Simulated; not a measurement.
# Rb2Ga14, PBE: a self-consistent calculation at fixed positions

Program: an electronic-structure code (development build), plane waves with its own PAW datasets. The cell is strained, with displaced atoms. It was generated, and needn't be a real material.

## Input

Lengths are in Å, energies in eV and positions fractional. Keys for the starting density, mixing and convergence are left out.

```yaml
crystal:
  lattice:
    - [6.805536, 0.035854, -0.139104]
    - [-3.371717, 5.877365, 0.066712]
    - [-3.593046, 1.942437, 9.768308]
  atoms:
    - { symbol: Rb, position: [0.165087, 0.791872, 0.577424] }
    - { symbol: Rb, position: [0.799208, 0.193692, 0.397803] }
    - { symbol: Ga, position: [0.183894, 0.820048, 0.931604] }
    - { symbol: Ga, position: [0.183623, 0.428268, 0.926879] }
    - { symbol: Ga, position: [0.593099, 0.830435, 0.954625] }
    - { symbol: Ga, position: [0.79798, 0.168848, 0.065996] }
    - { symbol: Ga, position: [0.402168, 0.158492, 0.070627] }
    - { symbol: Ga, position: [0.80348, 0.556089, 0.040404] }
    - { symbol: Ga, position: [0.451563, 0.535246, 0.37362] }
    - { symbol: Ga, position: [0.537673, 0.439326, 0.626665] }
    - { symbol: Ga, position: [0.231225, 0.796181, 0.237931] }
    - { symbol: Ga, position: [0.215629, 0.214586, 0.221394] }
    - { symbol: Ga, position: [0.78818, 0.79812, 0.218462] }
    - { symbol: Ga, position: [0.812057, 0.215088, 0.768422] }
    - { symbol: Ga, position: [0.199086, 0.221408, 0.746623] }
    - { symbol: Ga, position: [0.770233, 0.80855, 0.772897] }
kpoints:
  mp_grid: { grid: [3, 3, 2], shift: [0.5, 0.5, 0.5] }
magnetization:
  spin_polarized: false
scf:
  occupations: { method: fermi_dirac }
  lower_state_search: "off"
hamiltonian:
  pseudopotentials: { kind: paw }
  xc: pbe
basis:
  ecutwfc: 420
```

## Result

- Free energy: -59497.9043 eV per cell, -3718.6190 eV per atom (its zero depends on the PAW datasets)
- Energy extrapolated to zero smearing: -59497.8449 eV per cell
- Valence electrons: 200
- k-points at the start of the run: 9
- Spin: not polarised

Electrons near each atom are the smooth valence density's integral over a sphere (radii in Å: Rb 1.40, Ga 1.40). The spheres may overlap, only waves up to 11 Å⁻¹ are summed, and the values aren't ionic charges.

| Atom | Electrons |
|---|---|
| Rb 1 | 7.46 |
| Rb 2 | 7.47 |
| Ga 3 | 12.01 |
| Ga 4 | 11.97 |
| Ga 5 | 12.12 |
| Ga 6 | 12.16 |
| Ga 7 | 12.10 |
| Ga 8 | 11.99 |
| Ga 9 | 11.93 |
| Ga 10 | 11.92 |
| Ga 11 | 11.91 |
| Ga 12 | 11.94 |
| Ga 13 | 11.93 |
| Ga 14 | 12.00 |
| Ga 15 | 11.88 |
| Ga 16 | 11.94 |

Long-wave Fourier components of the smooth valence density, as the integral over the cell of the density times exp(-iG·r), in electrons:

| h k l | d, Å | Re | Im |
|---|---|---|---|
| 0 0 1 | 9.694 | 46.5 | -0.07 |
| 1 -1 -1 | 5.788 | -3.28 | 0.15 |
| 0 1 0 | 5.778 | 1.36 | -2.85 |
| 1 0 0 | 5.759 | -3.12 | 0.09 |
| 1 0 -1 | 5.552 | 18.7 | -1.56 |
| 0 1 1 | 5.462 | 23.3 | -1.37 |
| 1 -1 0 | 5.374 | 21.1 | 5.01 |
| 0 0 2 | 4.847 | -11.9 | -2.76 |
| 1 -1 -2 | 4.645 | 2.72 | -2.29 |
| 0 1 -1 | 4.580 | 6.10 | 6.13 |
| 1 0 1 | 4.511 | 1.21 | 10.1 |
| 1 0 -2 | 4.225 | -22.9 | 0.95 |
| 0 1 2 | 4.139 | -30.1 | -0.10 |
| 1 -1 1 | 4.059 | -22.7 | 3.30 |

This state isn't known to be the ground state.
